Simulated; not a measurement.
# Nb2N2Br2, PBE with spin-orbit coupling: a self-consistent calculation at fixed positions

Program: an electronic-structure code (development build), plane waves with its own PAW datasets. The cell is a known structure type with other elements put in, then strained and with its atoms displaced. It was generated, and needn't be a real material.

## Input

Lengths are in Å, energies in eV and positions fractional. Keys for the starting density, mixing and convergence are left out.

```yaml
crystal:
  lattice:
    - [3.939481, 0.077851, -0.066659]
    - [0.066392, 3.466396, 0.081468]
    - [-0.141432, 0.202684, 8.312407]
  atoms:
    - { symbol: Nb, position: [0.001097, 0.512071, 0.076793], spin: 1, spin_axis: [-0.01701, 0.02437, 0.99956] }
    - { symbol: Nb, position: [0.494596, 0.003158, 0.9185], spin: 1, spin_axis: [-0.01701, 0.02437, 0.99956] }
    - { symbol: "N", position: [0.001343, 0.000307, 0.949953] }
    - { symbol: "N", position: [0.510338, 0.505082, 0.04946] }
    - { symbol: Br, position: [0.002265, 0.008434, 0.323576] }
    - { symbol: Br, position: [0.497341, 0.505415, 0.66827] }
kpoints:
  mp_grid: { grid: [5, 5, 2], shift: [0.0, 0.0, 0.0] }
magnetization:
  noncollinear: true
  spin_orbit: true
scf:
  occupations: { method: fermi_dirac }
hamiltonian:
  pseudopotentials: { kind: paw_fr }
  xc: pbe
basis:
  ecutwfc: 420
```

## Result

- Free energy: -15446.3798 eV per cell, -2574.3966 eV per atom (its zero depends on the PAW datasets)
- Energy extrapolated to zero smearing: -15446.3276 eV per cell
- Valence electrons: 50
- k-points at the start of the run: 50
- Spin: spinor wavefunctions, with every site's spin moment under 0.01 μB

Electrons near each atom are the smooth valence density's integral over a sphere (radii in Å: Nb 1.40, N 1.02, Br 1.40). The spheres may overlap, only waves up to 11 Å⁻¹ are summed, and the values aren't ionic charges.

| Atom | Electrons |
|---|---|
| Nb 1 | 12.11 |
| Nb 2 | 12.03 |
| N 3 | 5.25 |
| N 4 | 5.24 |
| Br 5 | 6.13 |
| Br 6 | 6.11 |

Long-wave Fourier components of the smooth valence density, as its integral over the cell times exp(-iG·r), in electrons:

| h k l | d, Å | Re | Im |
|---|---|---|---|
| 0 0 1 | 8.302 | 23.8 | 0.17 |
| 0 0 2 | 4.151 | 11.5 | 0.05 |
| 1 0 0 | 3.935 | 0.01 | -0.23 |
| 1 0 -1 | 3.606 | 0.09 | 11.8 |
| 1 0 1 | 3.508 | 0.48 | -11.5 |
| 0 1 0 | 3.461 | 0.01 | 0.48 |
| 0 1 1 | 3.252 | 0.16 | 3.87 |
| 0 1 -1 | 3.141 | -0.06 | -2.90 |
| 1 0 -2 | 2.908 | -0.20 | 2.66 |
| 1 0 2 | 2.807 | 0.38 | -2.56 |
| 0 0 3 | 2.767 | 9.85 | 0.45 |
| 0 1 2 | 2.725 | 0.20 | 18.1 |
| 1 1 0 | 2.652 | -1.05 | -0.12 |
| 0 1 -2 | 2.597 | -1.11 | -16.2 |

This state isn't known to be the ground state.
